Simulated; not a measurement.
# O3Bi2Al2, r2SCAN: a self-consistent calculation at fixed positions

Program: an electronic-structure code (development build), plane waves with its own PAW datasets. The system is an isolated atom, molecule or cluster in a periodic box.

## Input

Lengths are in Å, energies in eV and positions fractional. Keys for the starting density, mixing and convergence are left out.

```yaml
crystal:
  lattice:
    - [11.919189, 0.0, 0.0]
    - [0.0, 12.85399, 0.0]
    - [0.0, 0.0, 12.467412]
  atoms:
    - { symbol: O, position: [0.542146654, 0.449744359, 0.636076706] }
    - { symbol: O, position: [0.519588735, 0.647021549, 0.627633429] }
    - { symbol: Bi, position: [0.549287499, 0.352978451, 0.440050753] }
    - { symbol: O, position: [0.486208364, 0.538953734, 0.4647386] }
    - { symbol: Al, position: [0.388854456, 0.54461043, 0.363923294] }
    - { symbol: Bi, position: [0.380661945, 0.537383255, 0.601999244] }
    - { symbol: Al, position: [0.619338055, 0.55451264, 0.555549392] }
kpoints:
  mp_grid: { grid: [1, 1, 1], shift: [0.0, 0.0, 0.0] }
magnetization:
  spin_polarized: false
scf:
  occupations: { method: fermi_dirac }
  lower_state_search: "off"
hamiltonian:
  pseudopotentials: { kind: paw }
  xc: r2scan
basis:
  ecutwfc: 500
```

## Result

- Free energy: -27600.8381 eV per cell, -3942.9769 eV per atom (its zero depends on the PAW datasets)
- Energy extrapolated to zero smearing: -27600.6850 eV per cell
- Valence electrons: 54
- k-points at the start of the run: 1
- Spin: not polarised

Electrons near each atom are the smooth valence density's integral over a sphere (radii in Å: O 0.95, Bi 1.40, Al 1.40). The spheres may overlap, only waves up to 11 Å⁻¹ are summed, and the values aren't ionic charges.

| Atom | Electrons |
|---|---|
| O 1 | 5.57 |
| O 2 | 5.60 |
| Bi 3 | 12.65 |
| O 4 | 5.86 |
| Al 5 | 2.47 |
| Bi 6 | 12.77 |
| Al 7 | 2.57 |

Long-wave Fourier components of the smooth valence density, as its integral over the cell times exp(-iG·r), in electrons:

| h k l | d, Å | Re | Im |
|---|---|---|---|
| 0 1 0 | 12.854 | -42.6 | -2.15 |
| 0 0 1 | 12.467 | -42.8 | 9.73 |
| 1 0 0 | 11.919 | -45.6 | -3.19 |
| 0 1 1 | 8.949 | 26.2 | -6.34 |
| 0 1 -1 | 8.949 | 41.0 | 12.3 |
| 1 1 0 | 8.740 | 40.8 | 7.40 |
| 1 -1 0 | 8.740 | 30.2 | 2.13 |
| 1 0 1 | 8.615 | 39.6 | -5.93 |
| 1 0 -1 | 8.615 | 33.0 | 9.73 |
| 1 1 1 | 7.157 | -28.8 | 0.35 |
| 1 1 -1 | 7.157 | -36.2 | -13.5 |
| 1 -1 1 | 7.157 | -33.2 | 7.80 |
| 1 -1 -1 | 7.157 | -14.2 | -7.97 |
| 0 2 0 | 6.427 | 18.9 | -0.31 |

This state isn't known to be the ground state.
